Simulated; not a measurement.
# Pd2Sn4O8, r2SCAN: a self-consistent calculation at fixed positions

Program: an electronic-structure code (development build), plane waves with its own PAW datasets. The cell is a known structure type with other elements put in, at an estimated volume. It was generated, and needn't be a real material.

## Input

Lengths are in Å, energies in eV and positions fractional. Keys for the starting density, mixing and convergence are left out.

```yaml
crystal:
  lattice:
    - [-8.638504, 0.0, 0.0]
    - [0.0, 0.0, 5.258658]
    - [0.0, 4.746896, 2.629329]
  atoms:
    - { symbol: Pd, position: [0.75, 0.9697, 0.0564] }
    - { symbol: Pd, position: [0.25, 0.0261, 0.9436] }
    - { symbol: Sn, position: [0.9476, 0.2871, 0.3452] }
    - { symbol: Sn, position: [0.0524, 0.6323, 0.6548] }
    - { symbol: Sn, position: [0.5524, 0.2871, 0.3452] }
    - { symbol: Sn, position: [0.4476, 0.6323, 0.6548] }
    - { symbol: O, position: [0.9405, 0.631, 0.3652] }
    - { symbol: O, position: [0.0595, 0.9962, 0.6348] }
    - { symbol: O, position: [0.5595, 0.631, 0.3652] }
    - { symbol: O, position: [0.4405, 0.9962, 0.6348] }
    - { symbol: O, position: [0.0, 0.3257, 0.0] }
    - { symbol: O, position: [0.5, 0.3257, 0.0] }
    - { symbol: O, position: [0.75, 0.1309, 0.3812] }
    - { symbol: O, position: [0.25, 0.5121, 0.6188] }
kpoints:
  mp_grid: { grid: [2, 4, 4], shift: [0.5, 0.0, 0.0] }
magnetization:
  spin_polarized: false
scf:
  occupations: { method: fermi_dirac }
  lower_state_search: "off"
hamiltonian:
  pseudopotentials: { kind: paw }
  xc: r2scan
basis:
  ecutwfc: 500
```

## Result

- Free energy: -42662.7047 eV per cell, -3047.3361 eV per atom (its zero depends on the PAW datasets)
- Energy extrapolated to zero smearing: -42662.5855 eV per cell
- Valence electrons: 140
- k-points at the start of the run: 7
- Spin: not polarised

Electrons near each atom are the smooth valence density's integral over a sphere (radii in Å: Pd 1.40, Sn 1.40, O 0.95). The spheres may overlap, only waves up to 11 Å⁻¹ are summed, and the values aren't ionic charges.

| Atom | Electrons |
|---|---|
| Pd 1 | 17.05 |
| Pd 2 | 17.05 |
| Sn 3 | 13.58 |
| Sn 4 | 13.58 |
| Sn 5 | 13.58 |
| Sn 6 | 13.58 |
| O 7 | 5.88 |
| O 8 | 5.88 |
| O 9 | 5.88 |
| O 10 | 5.88 |
| O 11 | 5.90 |
| O 12 | 5.90 |
| O 13 | 5.90 |
| O 14 | 5.90 |

Long-wave Fourier components of the smooth valence density, as its integral over the cell times exp(-iG·r), in electrons:

| h k l | d, Å | Re | Im |
|---|---|---|---|
| 0 0 1 | 4.747 | -7.28 | 0.00 |
| 0 1 0 | 4.600 | 7.10 | -9.51 |
| 0 1 1 | 4.600 | 7.10 | -9.51 |
| 2 0 0 | 4.319 | 18.7 | 0.00 |
| 1 0 1 | 4.160 | 33.4 | 0.00 |
| 1 0 -1 | 4.160 | -33.4 | 0.00 |
| 1 1 0 | 4.060 | 7.50 | 5.11 |
| 1 1 1 | 4.060 | -7.50 | -5.11 |
| 1 -1 0 | 4.060 | -7.50 | 5.11 |
| 1 -1 -1 | 4.060 | 7.50 | -5.11 |
| 2 0 1 | 3.195 | -30.8 | 0.00 |
| 2 0 -1 | 3.195 | -30.8 | 0.00 |
| 2 1 0 | 3.149 | -36.6 | -3.44 |
| 2 1 1 | 3.149 | -36.6 | -3.44 |

This state isn't known to be the ground state.
